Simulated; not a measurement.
# NiRh2Se4N, PBE0: a self-consistent calculation at fixed positions

Program: an electronic-structure code (development build), plane waves with its own PAW datasets. The cell is a crystal's, with a point defect. It was generated, and needn't be a real material.

## Input

Lengths are in Å, energies in eV and positions fractional. Keys for the starting density, mixing and convergence are left out.

```yaml
crystal:
  lattice:
    - [-0.025542, 3.809956, -0.025631]
    - [6.544686, -0.043972, -0.101104]
    - [-2.977141, 1.963536, -5.451473]
  atoms:
    - { symbol: Ni, position: [0.017813, 0.955497, 0.970166] }
    - { symbol: Rh, position: [0.271637, 0.696778, 0.464517] }
    - { symbol: Rh, position: [0.720555, 0.283982, 0.526623] }
    - { symbol: Se, position: [0.370068, 0.960888, 0.274551] }
    - { symbol: Se, position: [0.608763, 0.024037, 0.720644] }
    - { symbol: Se, position: [0.88099, 0.443882, 0.235141] }
    - { symbol: Se, position: [0.149053, 0.539511, 0.754181] }
    - { symbol: "N", position: [0.545304, 0.459312, 0.994474] }
kpoints:
  mp_grid: { grid: [4, 2, 2], shift: [0, 0, 0] }
magnetization:
  spin_polarized: false
scf:
  occupations: { method: fermi_dirac }
hamiltonian:
  pseudopotentials: { kind: paw }
  xc: pbe0
total_charge: 2
basis:
  ecutwfc: 420
```

## Result

The hybrid ran on the mesh above. Its free energy and density were then corrected to a 5×3×4 mesh, by adding the change that a PBE run showed between the two meshes.

- Free energy: -40932.4997 eV per cell, -5116.5625 eV per atom (its zero depends on the PAW datasets)
- Valence electrons: 119
- k-points at the start of the run: 12
- Spin: not polarised

Electrons near each atom are the smooth valence density's integral over a sphere (radii in Å: Ni 1.38, Rh 1.40, Se 1.40, N 1.02). The spheres may overlap, only waves up to 11 Å⁻¹ are summed, and the values aren't ionic charges.

| Atom | Electrons |
|---|---|
| Ni 1 | 17.27 |
| Rh 2 | 16.18 |
| Rh 3 | 16.16 |
| Se 4 | 14.73 |
| Se 5 | 14.72 |
| Se 6 | 14.81 |
| Se 7 | 14.91 |
| N 8 | 4.19 |

Long-wave Fourier components of the smooth valence density, as its integral over the cell times exp(-iG·r), in electrons:

| h k l | d, Å | Re | Im |
|---|---|---|---|
| 0 1 0 | 5.795 | 4.30 | 2.89 |
| 0 0 1 | 5.483 | -11.2 | 2.38 |
| 0 1 -1 | 5.441 | 10.9 | 0.46 |
| 1 0 1 | 3.614 | 15.8 | -0.21 |
| 1 0 0 | 3.583 | 5.45 | -3.40 |
| 1 -1 1 | 3.311 | 17.9 | -3.55 |
| 0 1 1 | 3.292 | 12.3 | 5.64 |
| 1 1 0 | 3.270 | 17.3 | 3.09 |
| 0 2 -1 | 3.264 | 13.6 | 6.84 |
| 0 1 -2 | 3.096 | 15.7 | -2.57 |
| 0 2 0 | 2.897 | 33.0 | 10.1 |
| 1 1 1 | 2.869 | -37.9 | 0.73 |
| 1 -1 0 | 2.865 | -39.0 | -3.74 |
| 1 -1 2 | 2.804 | 32.0 | -2.28 |

This state isn't known to be the ground state.
